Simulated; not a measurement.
# AgHSe2, r2SCAN with spin-orbit coupling: a self-consistent calculation at fixed positions

Program: an electronic-structure code (development build), plane waves with its own PAW datasets. The cell is a known structure type with other elements put in, at an estimated volume. It was generated, and needn't be a real material.

## Input

Lengths are in Å, energies in eV and positions fractional. Keys for the starting density, mixing and convergence are left out.

```yaml
crystal:
  lattice:
    - [1.776778, 3.077465, 0.0]
    - [-1.776778, 3.077465, 0.0]
    - [0.0, -2.051643, 6.829806]
  atoms:
    - { symbol: Ag, position: [0.148, 0.148, 0.444] }
    - { symbol: H, position: [0.0, 0.0, 0.0] }
    - { symbol: Se, position: [0.264, 0.264, 0.792] }
    - { symbol: Se, position: [0.725, 0.725, 0.175] }
kpoints:
  mp_grid: { grid: [6, 6, 3], shift: [0.5, 0.5, 0.5] }
magnetization:
  noncollinear: true
  spin_orbit: true
scf:
  occupations: { method: fermi_dirac, width: 0.0329 }
hamiltonian:
  pseudopotentials: { kind: paw_fr }
  xc: r2scan
basis:
  ecutwfc: 500
```

## Result

- Free energy: -18558.7715 eV per cell, -4639.6929 eV per atom (its zero depends on the PAW datasets)
- Energy extrapolated to zero smearing: -18558.7661 eV per cell
- Valence electrons: 52
- k-points at the start of the run: 33
- Spin: spinor wavefunctions, with every site's spin moment under 0.01 μB

Electrons near each atom are the smooth valence density's integral over a sphere (radii in Å: Ag 1.40, H 0.66, Se 1.40). The spheres may overlap, only waves up to 11 Å⁻¹ are summed, and the values aren't ionic charges.

| Atom | Electrons |
|---|---|
| Ag 1 | 18.07 |
| H 2 | 0.42 |
| Se 3 | 14.80 |
| Se 4 | 14.82 |

Long-wave Fourier components of the smooth valence density, as its integral over the cell times exp(-iG·r), in electrons:

| h k l | d, Å | Re | Im |
|---|---|---|---|
| 0 0 1 | 6.830 | -4.94 | -4.87 |
| 0 0 2 | 3.415 | -5.86 | 5.28 |
| 0 1 0 | 3.043 | 5.51 | -10.3 |
| 1 0 0 | 3.043 | 5.51 | -10.3 |
| 1 1 -1 | 3.043 | 5.51 | 10.3 |
| 0 1 -1 | 2.947 | -23.7 | 13.4 |
| 1 0 -1 | 2.947 | -23.7 | 13.4 |
| 1 1 0 | 2.947 | -23.7 | -13.4 |
| 1 1 -2 | 2.638 | 8.23 | -8.63 |
| 0 1 1 | 2.638 | 8.23 | 8.64 |
| 1 0 1 | 2.638 | 8.23 | 8.64 |
| 0 1 -2 | 2.461 | -10.8 | -8.82 |
| 1 0 -2 | 2.461 | -10.8 | -8.82 |
| 1 1 1 | 2.461 | -10.8 | 8.81 |

This state isn't known to be the ground state.
